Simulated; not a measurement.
# Br2FPbCs, r2SCAN: a self-consistent calculation at fixed positions

Program: an electronic-structure code (development build), plane waves with its own PAW datasets. The cell is a crystal's, with a point defect. It was generated, and needn't be a real material.

## Input

Lengths are in Å, energies in eV and positions fractional. Keys for the starting density, mixing and convergence are left out.

```yaml
crystal:
  lattice:
    - [5.558738, -0.019303, 0.139663]
    - [-0.019303, 5.601787, -0.027803]
    - [0.139663, -0.027803, 5.605307]
  atoms:
    - { symbol: Br, position: [0.056178, 0.485698, 0.48548] }
    - { symbol: Br, position: [0.502319, 0.071977, 0.486495] }
    - { symbol: F, position: [0.53763, 0.537102, 0.030533] }
    - { symbol: Pb, position: [0.541698, 0.51723, 0.494618] }
    - { symbol: Cs, position: [0.019643, 0.975999, 0.955045] }
kpoints:
  mp_grid: { grid: [3, 3, 3], shift: [0.5, 0.0, 0.0] }
magnetization:
  spin_polarized: false
scf:
  occupations: { method: gaussian, width: 0.0996 }
  lower_state_search: "off"
hamiltonian:
  pseudopotentials: { kind: paw }
  xc: r2scan
basis:
  ecutwfc: 500
```

## Result

- Free energy: -24007.3871 eV per cell, -4801.4774 eV per atom (its zero depends on the PAW datasets)
- Energy extrapolated to zero smearing: -24007.3871 eV per cell
- Valence electrons: 44
- k-points at the start of the run: 14
- Spin: not polarised

Electrons near each atom are the smooth valence density's integral over a sphere (radii in Å: Br 1.40, F 0.96, Pb 1.40, Cs 1.40). The spheres may overlap, only waves up to 11 Å⁻¹ are summed, and the values aren't ionic charges.

| Atom | Electrons |
|---|---|
| Br 1 | 6.18 |
| Br 2 | 6.21 |
| F 3 | 6.64 |
| Pb 4 | 11.95 |
| Cs 5 | 6.66 |

Long-wave Fourier components of the smooth valence density, as its integral over the cell times exp(-iG·r), in electrons:

| h k l | d, Å | Re | Im |
|---|---|---|---|
| 0 1 0 | 5.601 | -12.1 | 0.83 |
| 0 0 1 | 5.600 | -9.58 | -0.88 |
| 1 0 0 | 5.553 | -11.5 | 1.89 |
| 1 0 1 | 4.045 | 8.20 | 2.64 |
| 0 1 -1 | 3.979 | 8.16 | 0.51 |
| 1 -1 0 | 3.957 | 12.2 | -2.64 |
| 0 1 1 | 3.941 | 7.91 | 6.05 |
| 1 1 0 | 3.931 | 10.8 | -3.08 |
| 1 0 -1 | 3.848 | 6.99 | -2.77 |
| 1 -1 1 | 3.298 | 7.35 | 0.39 |
| 1 1 1 | 3.261 | 6.74 | -1.63 |
| 1 1 -1 | 3.175 | 7.22 | -2.09 |
| 1 -1 -1 | 3.169 | 6.43 | 0.23 |
| 0 2 0 | 2.801 | 17.9 | -4.80 |

This state isn't known to be the ground state.
